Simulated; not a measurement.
# Mn2Ti2O8, PBE +U: a self-consistent calculation at fixed positions

Program: an electronic-structure code (development build), plane waves with its own PAW datasets. The cell is a known structure type with other elements put in, at an estimated volume. It was generated, and needn't be a real material.

## Input

Lengths are in Å, energies in eV and positions fractional. Keys for the starting density, mixing and convergence are left out.

```yaml
crystal:
  lattice:
    - [0.0, 3.77682279, 0.0]
    - [6.10950706, -1.8884119, 0.0]
    - [1.98364322, 0.0, -6.25324643]
  atoms:
    - { symbol: Mn, position: [0.1947, 0.3894, 0.1998] }
    - { symbol: Mn, position: [0.8053, 0.6106, 0.8002] }
    - { symbol: Ti, position: [0.1026, 0.2052, 0.7678] }
    - { symbol: Ti, position: [0.8974, 0.7948, 0.2322] }
    - { symbol: O, position: [0.263, 0.526, 0.857] }
    - { symbol: O, position: [0.737, 0.474, 0.143] }
    - { symbol: O, position: [0.36, 0.72, 0.202] }
    - { symbol: O, position: [0.64, 0.28, 0.798] }
    - { symbol: O, position: [0.059, 0.118, 0.133] }
    - { symbol: O, position: [0.941, 0.882, 0.867] }
    - { symbol: O, position: [0.137, 0.274, 0.488] }
    - { symbol: O, position: [0.863, 0.726, 0.512] }
kpoints:
  mp_grid: { grid: [5, 3, 3], shift: [0.5, 0.0, 0.0] }
magnetization:
  spin_polarized: true
scf:
  occupations: { method: fermi_dirac }
hamiltonian:
  pseudopotentials: { kind: paw }
  xc: pbe
  hubbard:
    projectors: all-electron-ortho-atomic
    sites:
      - { species: Mn, l: d, u_eff: 6.22 }
      - { species: Ti, l: d, u_eff: 4.0 }
      - { species: O, l: p, u_eff: 3.67 }
basis:
  ecutwfc: 420
```

## Result

- Free energy: -17317.3996 eV per cell, -1443.1166 eV per atom (its zero depends on the PAW datasets)
- Energy extrapolated to zero smearing: -17317.3805 eV per cell
- Valence electrons: 102
- k-points at the start of the run: 23
- Spin: collinear
- Total spin moment of the cell: about 6.0 μB

Electrons near each atom are the smooth valence density's integral over a sphere (radii in Å: Mn 1.40, Ti 1.40, O 0.95). The spheres may overlap, only waves up to 11 Å⁻¹ are summed, and the values aren't ionic charges. The spin moments are the program's own, from other spheres that don't overlap.

| Atom | Electrons | Spin moment, μB |
|---|---|---|
| Mn 1 | 15.30 | 3.06 |
| Mn 2 | 15.30 | 3.06 |
| Ti 3 | 11.82 | 0.04 |
| Ti 4 | 11.82 | 0.04 |
| O 5 | 5.72 | -0.32 |
| O 6 | 5.72 | -0.32 |
| O 7 | 5.77 | -0.14 |
| O 8 | 5.77 | -0.14 |
| O 9 | 5.79 | -0.12 |
| O 10 | 5.79 | -0.12 |
| O 11 | 5.81 | -0.12 |
| O 12 | 5.81 | -0.12 |

Long-wave Fourier components of the smooth valence density, as its integral over the cell times exp(-iG·r), in electrons:

| h k l | d, Å | Re | Im |
|---|---|---|---|
| 0 0 1 | 6.253 | 17.2 | 0.00 |
| 0 1 0 | 5.824 | -21.1 | 0.00 |
| 0 1 1 | 5.099 | -0.31 | 0.00 |
| 0 1 -1 | 3.735 | -9.23 | 0.00 |
| 1 0 0 | 3.593 | 28.8 | 0.00 |
| 1 -1 0 | 3.593 | 28.8 | 0.00 |
| 1 0 1 | 3.249 | -11.7 | 0.00 |
| 1 -1 -1 | 3.249 | -11.7 | 0.00 |
| 0 1 2 | 3.185 | 4.40 | 0.00 |
| 0 0 2 | 3.127 | -32.0 | 0.00 |
| 0 2 1 | 3.011 | 30.5 | 0.00 |
| 1 0 -1 | 2.997 | 13.2 | 0.00 |
| 1 -1 1 | 2.997 | 13.2 | 0.00 |
| 0 2 0 | 2.912 | -15.8 | 0.00 |

This state isn't known to be the ground state.
